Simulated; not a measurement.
# B2VPd2, r2SCAN: a self-consistent calculation at fixed positions

Program: an electronic-structure code (development build), plane waves with its own PAW datasets. The cell is a known structure type with other elements put in, at an estimated volume. It was generated, and needn't be a real material.

## Input

Lengths are in Å, energies in eV and positions fractional. Keys for the starting density, mixing and convergence are left out.

```yaml
crystal:
  lattice:
    - [0.0, 3.684291, 0.0]
    - [3.684291, 0.0, 0.0]
    - [1.842145, 1.842145, -4.299646]
  atoms:
    - { symbol: B, position: [0.383, 0.383, 0.234] }
    - { symbol: B, position: [0.617, 0.617, 0.766] }
    - { symbol: V, position: [0.0, 0.0, 0.0] }
    - { symbol: Pd, position: [0.75, 0.25, 0.5] }
    - { symbol: Pd, position: [0.25, 0.75, 0.5] }
kpoints:
  mp_grid: { grid: [5, 5, 4], shift: [0.0, 0.0, 0.0] }
magnetization:
  spin_polarized: false
scf:
  occupations: { method: tetrahedron }
  lower_state_search: "off"
hamiltonian:
  pseudopotentials: { kind: paw }
  xc: r2scan
basis:
  ecutwfc: 500
```

## Result

- Free energy: -17200.7811 eV per cell, -3440.1562 eV per atom (its zero depends on the PAW datasets)
- Valence electrons: 55
- k-points at the start of the run: 33
- Spin: not polarised

Electrons near each atom are the smooth valence density's integral over a sphere (radii in Å: B 1.15, V 1.40, Pd 1.40). The spheres may overlap, only waves up to 11 Å⁻¹ are summed, and the values aren't ionic charges.

| Atom | Electrons |
|---|---|
| B 1 | 2.90 |
| B 2 | 2.90 |
| V 3 | 11.85 |
| Pd 4 | 17.96 |
| Pd 5 | 17.96 |

Long-wave Fourier components of the smooth valence density, as its integral over the cell times exp(-iG·r), in electrons:

| h k l | d, Å | Re | Im |
|---|---|---|---|
| 0 0 1 | 4.300 | -18.1 | 0.00 |
| 0 1 0 | 3.387 | 6.59 | 0.00 |
| 0 1 1 | 3.387 | 6.59 | 0.00 |
| 1 0 0 | 3.387 | 6.59 | 0.00 |
| 1 0 1 | 3.387 | 6.59 | 0.00 |
| 1 1 1 | 2.605 | -11.1 | 0.00 |
| 1 -1 0 | 2.605 | -11.1 | 0.00 |
| 0 1 -1 | 2.262 | 7.30 | 0.00 |
| 1 0 -1 | 2.262 | 7.30 | 0.00 |
| 0 1 2 | 2.262 | 7.30 | 0.00 |
| 1 0 2 | 2.262 | 7.30 | 0.00 |
| 1 1 0 | 2.228 | 23.6 | 0.00 |
| 1 1 2 | 2.228 | 23.6 | 0.00 |
| 1 -1 1 | 2.228 | 23.6 | 0.00 |

This state isn't known to be the ground state.
